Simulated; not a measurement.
# O6K2B2CaN, r2SCAN: a self-consistent calculation at fixed positions

Program: an electronic-structure code (development build), plane waves with its own PAW datasets. The cell is a crystal's, with a point defect. It was generated, and needn't be a real material.

## Input

Lengths are in Å, energies in eV and positions fractional. Keys for the starting density, mixing and convergence are left out.

```yaml
crystal:
  lattice:
    - [-0.015217, 5.531367, -0.0933]
    - [4.767315, -2.779181, 0.015036]
    - [-1.513632, 2.869368, -5.777259]
  atoms:
    - { symbol: O, position: [0.289674, 0.382666, 0.841784] }
    - { symbol: O, position: [0.718683, 0.631445, 0.190642] }
    - { symbol: K, position: [0.212772, 0.758394, 0.330163] }
    - { symbol: K, position: [0.818743, 0.248691, 0.675653] }
    - { symbol: O, position: [0.316031, 0.765605, 0.703793] }
    - { symbol: O, position: [0.300738, 0.272663, 0.268767] }
    - { symbol: O, position: [0.688286, 0.19961, 0.297808] }
    - { symbol: O, position: [0.744662, 0.753698, 0.727611] }
    - { symbol: B, position: [0.434298, 0.630227, 0.741756] }
    - { symbol: B, position: [0.552308, 0.360248, 0.240974] }
    - { symbol: Ca, position: [0.010142, 0.975859, 0.98945] }
    - { symbol: "N", position: [0.486622, 0.947517, 0.93233] }
kpoints:
  mp_grid: { grid: [4, 4, 3], shift: [0.0, 0.5, 0.5] }
magnetization:
  spin_polarized: false
scf:
  occupations: { method: fermi_dirac }
  lower_state_search: "off"
hamiltonian:
  pseudopotentials: { kind: paw }
  xc: r2scan
basis:
  ecutwfc: 500
```

## Result

- Free energy: -9017.2271 eV per cell, -751.4356 eV per atom (its zero depends on the PAW datasets)
- Energy extrapolated to zero smearing: -9017.1243 eV per cell
- Valence electrons: 75
- k-points at the start of the run: 24
- Spin: not polarised

Electrons near each atom are the smooth valence density's integral over a sphere (radii in Å: O 0.95, K 1.40, B 1.15, Ca 1.40, N 1.02). The spheres may overlap, only waves up to 11 Å⁻¹ are summed, and the values aren't ionic charges.

| Atom | Electrons |
|---|---|
| O 1 | 5.75 |
| O 2 | 5.78 |
| K 3 | 7.90 |
| K 4 | 7.95 |
| O 5 | 5.81 |
| O 6 | 6.03 |
| O 7 | 5.59 |
| O 8 | 5.68 |
| B 9 | 5.09 |
| B 10 | 5.59 |
| Ca 11 | 8.61 |
| N 12 | 4.55 |

Long-wave Fourier components of the smooth valence density, as its integral over the cell times exp(-iG·r), in electrons:

| h k l | d, Å | Re | Im |
|---|---|---|---|
| 0 0 1 | 5.738 | 5.73 | 1.73 |
| 1 -1 1 | 4.641 | -1.14 | -2.09 |
| 0 1 0 | 4.611 | 2.98 | 2.72 |
| 1 0 0 | 4.548 | -4.34 | -1.01 |
| 1 0 1 | 4.243 | 0.76 | -0.23 |
| 1 -1 0 | 4.154 | 1.38 | 1.18 |
| 0 1 -1 | 4.128 | 11.2 | -0.23 |
| 1 -1 2 | 3.233 | 2.18 | -2.71 |
| 0 1 1 | 3.225 | 0.06 | 2.41 |
| 1 0 -1 | 3.133 | 1.94 | -2.36 |
| 0 0 2 | 2.869 | -20.9 | 4.08 |
| 1 0 2 | 2.846 | 21.0 | -4.75 |
| 1 -1 -1 | 2.771 | 22.8 | 0.42 |
| 2 -1 1 | 2.764 | 11.8 | -0.06 |

This state isn't known to be the ground state.
